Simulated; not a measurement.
# SrGaHSi, HSE06 with spin-orbit coupling: a self-consistent calculation at fixed positions

Program: an electronic-structure code (development build), plane waves with its own PAW datasets. The cell matches entry 4124020 of the Crystallography Open Database, at 0.987 times its volume per atom.

## Input

Lengths are in Å, energies in eV and positions fractional. Keys for the starting density, mixing and convergence are left out.

```yaml
crystal:
  lattice:
    - [2.084947, 3.611234, 0.0]
    - [-2.084947, 3.611234, 0.0]
    - [0.0, 0.0, 4.980755]
  atoms:
    - { symbol: Sr, position: [0.0, 0.0, 0.0] }
    - { symbol: Ga, position: [0.6667, 0.6666, 0.5494] }
    - { symbol: H, position: [0.6667, 0.6666, 0.9031] }
    - { symbol: Si, position: [0.3333, 0.3334, 0.4444] }
kpoints:
  mp_grid: { grid: [3, 3, 2], shift: [0, 0, 0] }
magnetization:
  noncollinear: true
  spin_orbit: true
scf:
  occupations: { method: fermi_dirac }
hamiltonian:
  pseudopotentials: { kind: paw_fr }
  xc: hse06
basis:
  ecutwfc: 420
```

## Result

The hybrid ran on the mesh above. Its free energy and density were then corrected to a 5×5×4 mesh, by adding the change that a PBE run showed between the two meshes.

- Free energy: -7982.7335 eV per cell, -1995.6834 eV per atom (its zero depends on the PAW datasets)
- Valence electrons: 28
- k-points at the start of the run: 8
- Spin: spinor wavefunctions, with every site's spin moment under 0.01 μB

Electrons near each atom are the smooth valence density's integral over a sphere (radii in Å: Sr 1.40, Ga 1.40, H 0.66, Si 1.40). The spheres may overlap, only waves up to 11 Å⁻¹ are summed, and the values aren't ionic charges.

| Atom | Electrons |
|---|---|
| Sr 1 | 8.03 |
| Ga 2 | 12.27 |
| H 3 | 0.69 |
| Si 4 | 3.38 |

Long-wave Fourier components of the smooth valence density, as its integral over the cell times exp(-iG·r), in electrons:

| h k l | d, Å | Re | Im |
|---|---|---|---|
| 0 0 1 | 4.981 | -5.17 | 3.01 |
| 0 1 0 | 3.611 | -0.71 | 7.80 |
| 1 0 0 | 3.611 | -0.70 | 7.79 |
| 1 1 0 | 3.611 | -0.70 | -7.79 |
| 0 1 1 | 2.924 | 5.86 | -7.45 |
| 0 1 -1 | 2.924 | 12.0 | -4.68 |
| 1 0 1 | 2.924 | 5.85 | -7.45 |
| 1 0 -1 | 2.924 | 12.0 | -4.68 |
| 1 1 1 | 2.924 | 12.0 | 4.68 |
| 1 1 -1 | 2.924 | 5.85 | 7.45 |
| 0 0 2 | 2.490 | 10.8 | -3.86 |
| 1 -1 0 | 2.085 | 10.2 | 0.00 |
| 1 2 0 | 2.085 | 10.2 | 0.00 |
| 2 1 0 | 2.085 | 10.2 | 0.00 |

This state isn't known to be the ground state.
